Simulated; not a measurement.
# Be2K2F8Pb, a composed functional: a self-consistent calculation at fixed positions

Program: an electronic-structure code (development build), plane waves with its own PAW datasets. The cell is strained, with displaced atoms. It was generated, and needn't be a real material.

## Input

Lengths are in Å, energies in eV and positions fractional. Keys for the starting density, mixing and convergence are left out.

```yaml
crystal:
  lattice:
    - [5.365985, 0.054769, -0.004298]
    - [-2.635561, 4.731956, 0.008095]
    - [-2.672566, 1.567659, 6.701523]
  atoms:
    - { symbol: Be, position: [0.409341, 0.601662, 0.223137] }
    - { symbol: Be, position: [0.600227, 0.408336, 0.766033] }
    - { symbol: K, position: [0.228574, 0.795802, 0.624949] }
    - { symbol: K, position: [0.80604, 0.242524, 0.385241] }
    - { symbol: F, position: [0.3256, 0.702891, 0.988354] }
    - { symbol: F, position: [0.676052, 0.308167, 0.015991] }
    - { symbol: Pb, position: [0.996962, 0.956141, 0.015461] }
    - { symbol: F, position: [0.273613, 0.702349, 0.282085] }
    - { symbol: F, position: [0.276821, 0.279665, 0.293095] }
    - { symbol: F, position: [0.734069, 0.732176, 0.281157] }
    - { symbol: F, position: [0.72224, 0.271492, 0.711613] }
    - { symbol: F, position: [0.245176, 0.277445, 0.708546] }
    - { symbol: F, position: [0.710561, 0.742266, 0.696986] }
kpoints:
  mp_grid: { grid: [4, 4, 3], shift: [0.0, 0.0, 0.0] }
magnetization:
  spin_polarized: false
scf:
  occupations: { method: gaussian, width: 0.1655 }
  lower_state_search: "off"
hamiltonian:
  pseudopotentials: { kind: paw }
  xc: { exchange: { b88: 0.83, rpbe: 0.17 }, correlation: pbesol }
basis:
  ecutwfc: 420
```

## Result

- Free energy: -21746.6303 eV per cell, -1672.8177 eV per atom (its zero depends on the PAW datasets)
- Energy extrapolated to zero smearing: -21746.6303 eV per cell
- Valence electrons: 92
- k-points at the start of the run: 26
- Spin: not polarised

Electrons near each atom are the smooth valence density's integral over a sphere (radii in Å: Be 1.31, K 1.40, F 0.96, Pb 1.40). The spheres may overlap, only waves up to 11 Å⁻¹ are summed, and the values aren't ionic charges.

| Atom | Electrons |
|---|---|
| Be 1 | 7.79 |
| Be 2 | 5.80 |
| K 3 | 7.88 |
| K 4 | 7.89 |
| F 5 | 6.77 |
| F 6 | 6.73 |
| Pb 7 | 11.69 |
| F 8 | 6.87 |
| F 9 | 6.79 |
| F 10 | 6.80 |
| F 11 | 6.82 |
| F 12 | 6.75 |
| F 13 | 6.77 |

Long-wave Fourier components of the smooth valence density, as its integral over the cell times exp(-iG·r), in electrons:

| h k l | d, Å | Re | Im |
|---|---|---|---|
| 0 0 1 | 6.697 | 4.37 | -1.21 |
| 0 1 0 | 4.628 | 0.09 | 2.54 |
| 1 0 0 | 4.590 | 0.70 | -0.28 |
| 1 -1 -1 | 4.518 | -0.86 | -1.78 |
| 0 1 1 | 4.305 | 8.68 | 5.34 |
| 1 0 -1 | 4.268 | 5.87 | 1.46 |
| 1 -1 0 | 4.204 | 2.61 | 0.56 |
| 0 1 -1 | 3.450 | 0.28 | 1.47 |
| 1 0 1 | 3.437 | -1.11 | -1.27 |
| 1 -1 -2 | 3.410 | -4.86 | -2.68 |
| 0 0 2 | 3.349 | -11.4 | -3.73 |
| 0 1 2 | 3.074 | 14.7 | -1.36 |
| 1 0 -2 | 3.058 | 9.64 | 1.11 |
| 1 -1 1 | 3.032 | 7.66 | -4.25 |

This state isn't known to be the ground state.
